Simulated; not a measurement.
# Co, r2SCAN: a self-consistent calculation at fixed positions

Program: an electronic-structure code (development build), plane waves with its own PAW datasets. The system is an isolated atom, molecule or cluster in a periodic box.

## Input

Lengths are in Å, energies in eV and positions fractional. Keys for the starting density, mixing and convergence are left out.

```yaml
crystal:
  lattice:
    - [9.202591, 0.0, 0.0]
    - [0.0, 11.03587, 0.0]
    - [0.0, 0.0, 8.453713]
  atoms:
    - { symbol: Co, position: [0.669709, 0.848748, 0.84302] }
kpoints:
  mp_grid: { grid: [1, 1, 1], shift: [0.0, 0.0, 0.0] }
magnetization:
  spin_polarized: false
scf:
  occupations: { method: fermi_dirac }
  lower_state_search: "off"
hamiltonian:
  pseudopotentials: { kind: paw }
  xc: r2scan
basis:
  ecutwfc: 500
```

## Result

- Free energy: -5124.1281 eV per cell, -5124.1281 eV per atom (its zero depends on the PAW datasets)
- Energy extrapolated to zero smearing: -5123.9190 eV per cell
- Valence electrons: 17
- k-points at the start of the run: 1
- Spin: not polarised

Electrons near each atom are the smooth valence density's integral over a sphere (radii in Å: Co 1.39). The spheres may overlap, only waves up to 11 Å⁻¹ are summed, and the values aren't ionic charges.

| Atom | Electrons |
|---|---|
| Co 1 | 15.74 |

Long-wave Fourier components of the smooth valence density, as its integral over the cell times exp(-iG·r), in electrons:

| h k l | d, Å | Re | Im |
|---|---|---|---|
| 0 1 0 | 11.036 | 9.60 | 13.4 |
| 1 0 0 | 9.203 | -7.88 | 14.3 |
| 0 0 1 | 8.454 | 8.93 | 13.5 |
| 1 1 0 | 7.068 | -15.8 | 1.84 |
| 1 -1 0 | 7.068 | 6.85 | 14.3 |
| 0 1 1 | 6.711 | -5.64 | 14.7 |
| 0 1 -1 | 6.711 | 15.8 | -0.57 |
| 1 0 1 | 6.226 | -15.5 | 1.25 |
| 1 0 -1 | 6.226 | 7.22 | 13.8 |
| 0 2 0 | 5.518 | -4.94 | 14.4 |
| 1 1 1 | 5.422 | -9.80 | -11.6 |
| 1 1 -1 | 5.422 | -6.87 | 13.6 |
| 1 -1 1 | 5.422 | -7.82 | 13.0 |
| 1 -1 -1 | 5.422 | 15.1 | 2.10 |

This state isn't known to be the ground state.
